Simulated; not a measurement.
# SrSnHGa, RPBE: a self-consistent calculation at fixed positions

Program: an electronic-structure code (development build), plane waves with its own PAW datasets. The cell matches entry 4124022 of the Crystallography Open Database, at 0.995 times its volume per atom.

## Input

Lengths are in Å, energies in eV and positions fractional. Keys for the starting density, mixing and convergence are left out.

```yaml
crystal:
  lattice:
    - [4.474749, 0.0, 0.0]
    - [-2.237374, 3.875251, 0.0]
    - [0.0, 0.0, 5.181761]
  atoms:
    - { symbol: Sr, position: [0.0, 0.0, 0.0] }
    - { symbol: Sn, position: [0.3333, 0.6667, 0.4521] }
    - { symbol: H, position: [0.6667, 0.3333, 0.9366] }
    - { symbol: Ga, position: [0.6667, 0.3333, 0.6006] }
kpoints:
  mp_grid: { grid: [5, 5, 4], shift: [0.0, 0.0, 0.5] }
magnetization:
  spin_polarized: false
scf:
  occupations: { method: gaussian, width: 0.0627 }
  lower_state_search: "off"
hamiltonian:
  pseudopotentials: { kind: paw }
  xc: rpbe
basis:
  ecutwfc: 420
```

## Result

- Free energy: -13389.9996 eV per cell, -3347.4999 eV per atom (its zero depends on the PAW datasets)
- Energy extrapolated to zero smearing: -13389.9996 eV per cell
- Valence electrons: 38
- k-points at the start of the run: 30
- Spin: not polarised

Electrons near each atom are the smooth valence density's integral over a sphere (radii in Å: Sr 1.40, Sn 1.40, H 0.66, Ga 1.40). The spheres may overlap, only waves up to 11 Å⁻¹ are summed, and the values aren't ionic charges.

| Atom | Electrons |
|---|---|
| Sr 1 | 8.01 |
| Sn 2 | 12.36 |
| H 3 | 0.67 |
| Ga 4 | 12.13 |

Long-wave Fourier components of the smooth valence density, as its integral over the cell times exp(-iG·r), in electrons:

| h k l | d, Å | Re | Im |
|---|---|---|---|
| 0 0 1 | 5.182 | -11.9 | 3.62 |
| 0 1 0 | 3.875 | -4.62 | -0.99 |
| 1 0 0 | 3.875 | -4.62 | 0.99 |
| 1 -1 0 | 3.875 | -4.63 | -0.99 |
| 0 1 1 | 3.103 | 19.3 | -2.67 |
| 0 1 -1 | 3.103 | 5.01 | 0.53 |
| 1 0 1 | 3.103 | 5.01 | -0.53 |
| 1 0 -1 | 3.103 | 19.3 | 2.67 |
| 1 -1 1 | 3.103 | 19.3 | -2.67 |
| 1 -1 -1 | 3.103 | 5.02 | 0.53 |
| 0 0 2 | 2.591 | 12.6 | -3.52 |
| 1 1 0 | 2.237 | 17.0 | 0.00 |
| 1 -2 0 | 2.237 | 17.0 | 0.00 |
| 2 -1 0 | 2.237 | 17.0 | 0.00 |

This state isn't known to be the ground state.
